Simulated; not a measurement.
# TbBa2Sb2, a composed functional: a self-consistent calculation at fixed positions

Program: an electronic-structure code (development build), plane waves with its own PAW datasets. The cell is a known structure type with other elements put in, at an estimated volume. It was generated, and needn't be a real material.

## Input

Lengths are in Å, energies in eV and positions fractional. Keys for the starting density, mixing and convergence are left out.

```yaml
crystal:
  lattice:
    - [-2.3885, 3.82341, 4.923614]
    - [4.777, 0.0, 0.0]
    - [2.3885, 3.82341, -4.923614]
  atoms:
    - { symbol: Tb, position: [0.0, 0.0, 0.0] }
    - { symbol: Ba, position: [0.72021, 0.22021, 0.27979] }
    - { symbol: Ba, position: [0.27979, 0.77979, 0.72021] }
    - { symbol: Sb, position: [0.7016, 0.5, 0.7016] }
    - { symbol: Sb, position: [0.2984, 0.5, 0.2984] }
kpoints:
  mp_grid: { grid: [3, 4, 3], shift: [0.5, 0.5, 0.5] }
magnetization:
  spin_polarized: false
scf:
  occupations: { method: fermi_dirac, width: 0.0518 }
  lower_state_search: standard
hamiltonian:
  pseudopotentials: { kind: paw }
  xc: { exchange: r2scan, correlation: pbe }
basis:
  ecutwfc: 500
```

## Result

- Free energy: -34880.0109 eV per cell, -6976.0022 eV per atom (its zero depends on the PAW datasets)
- Energy extrapolated to zero smearing: -34879.9641 eV per cell
- Valence electrons: 69
- k-points at the start of the run: 12
- Spin: not polarised

Electrons near each atom are the smooth valence density's integral over a sphere (radii in Å: Tb 1.40, Ba 1.40, Sb 1.40). The spheres may overlap, only waves up to 11 Å⁻¹ are summed, and the values aren't ionic charges.

| Atom | Electrons |
|---|---|
| Tb 1 | 16.75 |
| Ba 2 | 7.40 |
| Ba 3 | 7.40 |
| Sb 4 | 13.18 |
| Sb 5 | 13.18 |

Long-wave Fourier components of the smooth valence density, as its integral over the cell times exp(-iG·r), in electrons:

| h k l | d, Å | Re | Im |
|---|---|---|---|
| 0 0 1 | 6.040 | 5.80 | 0.00 |
| 1 0 0 | 6.040 | 5.80 | 0.00 |
| 1 0 -1 | 4.924 | 27.8 | 0.00 |
| 0 1 0 | 4.298 | -6.43 | 0.00 |
| 1 -1 -1 | 4.298 | -6.42 | 0.00 |
| 0 1 1 | 4.051 | 9.97 | 0.00 |
| 1 -1 0 | 4.051 | 9.97 | 0.00 |
| 1 0 1 | 3.823 | 5.67 | 0.00 |
| 0 1 -1 | 3.128 | 24.2 | 0.00 |
| 1 1 0 | 3.128 | 24.2 | 0.00 |
| 1 -1 -2 | 3.128 | 24.1 | 0.00 |
| 2 -1 -1 | 3.128 | 24.1 | 0.00 |
| 0 0 2 | 3.020 | -9.49 | 0.00 |
| 2 0 0 | 3.020 | -9.49 | 0.00 |

This state isn't known to be the ground state.
